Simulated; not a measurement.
# Hf2W4, PBE: a self-consistent calculation at fixed positions

Program: an electronic-structure code (development build), plane waves with its own PAW datasets. The cell is strained, with displaced atoms. It was generated, and needn't be a real material.

## Input

Lengths are in Å, energies in eV and positions fractional. Keys for the starting density, mixing and convergence are left out.

```yaml
crystal:
  lattice:
    - [0.025672, 3.820507, 3.737927]
    - [3.723001, 0.01729, 3.746309]
    - [3.776808, 3.882696, -0.036518]
  atoms:
    - { symbol: Hf, position: [0.001161, 0.01176, 0.980682] }
    - { symbol: Hf, position: [0.25838, 0.266139, 0.228636] }
    - { symbol: W, position: [0.60139, 0.646307, 0.617908] }
    - { symbol: W, position: [0.118356, 0.609991, 0.649719] }
    - { symbol: W, position: [0.599897, 0.622202, 0.119463] }
    - { symbol: W, position: [0.613579, 0.118232, 0.697229] }
kpoints:
  mp_grid: { grid: [4, 4, 4], shift: [0.5, 0.5, 0.0] }
magnetization:
  spin_polarized: false
scf:
  occupations: { method: fermi_dirac, width: 0.0218 }
  lower_state_search: "off"
hamiltonian:
  pseudopotentials: { kind: paw }
  xc: pbe
basis:
  ecutwfc: 420
```

## Result

- Free energy: -72981.4378 eV per cell, -12163.5730 eV per atom (its zero depends on the PAW datasets)
- Energy extrapolated to zero smearing: -72981.4332 eV per cell
- Valence electrons: 108
- k-points at the start of the run: 32
- Spin: not polarised

Electrons near each atom are the smooth valence density's integral over a sphere (radii in Å: Hf 1.40, W 1.40). The spheres may overlap, only waves up to 11 Å⁻¹ are summed, and the values aren't ionic charges.

| Atom | Electrons |
|---|---|
| Hf 1 | 24.02 |
| Hf 2 | 24.03 |
| W 3 | 12.74 |
| W 4 | 12.76 |
| W 5 | 12.76 |
| W 6 | 12.84 |

Long-wave Fourier components of the smooth valence density, as its integral over the cell times exp(-iG·r), in electrons:

| h k l | d, Å | Re | Im |
|---|---|---|---|
| 0 0 1 | 4.422 | 14.5 | -0.52 |
| 1 1 1 | 4.366 | 6.20 | 9.59 |
| 0 1 0 | 4.339 | 5.08 | -7.80 |
| 1 0 0 | 4.327 | 3.40 | -9.46 |
| 1 0 1 | 3.842 | -2.52 | 1.26 |
| 1 1 0 | 3.760 | -0.39 | 1.43 |
| 0 1 1 | 3.736 | 1.81 | -0.42 |
| 1 1 2 | 2.707 | 30.1 | -3.55 |
| 0 1 -1 | 2.703 | 32.0 | -9.36 |
| 2 1 1 | 2.672 | 31.4 | -1.49 |
| 1 0 -1 | 2.660 | 30.7 | -3.13 |
| 1 -1 0 | 2.651 | 31.4 | 4.61 |
| 1 2 1 | 2.641 | 31.6 | 1.65 |
| 1 0 2 | 2.329 | 16.8 | 23.2 |

This state isn't known to be the ground state.
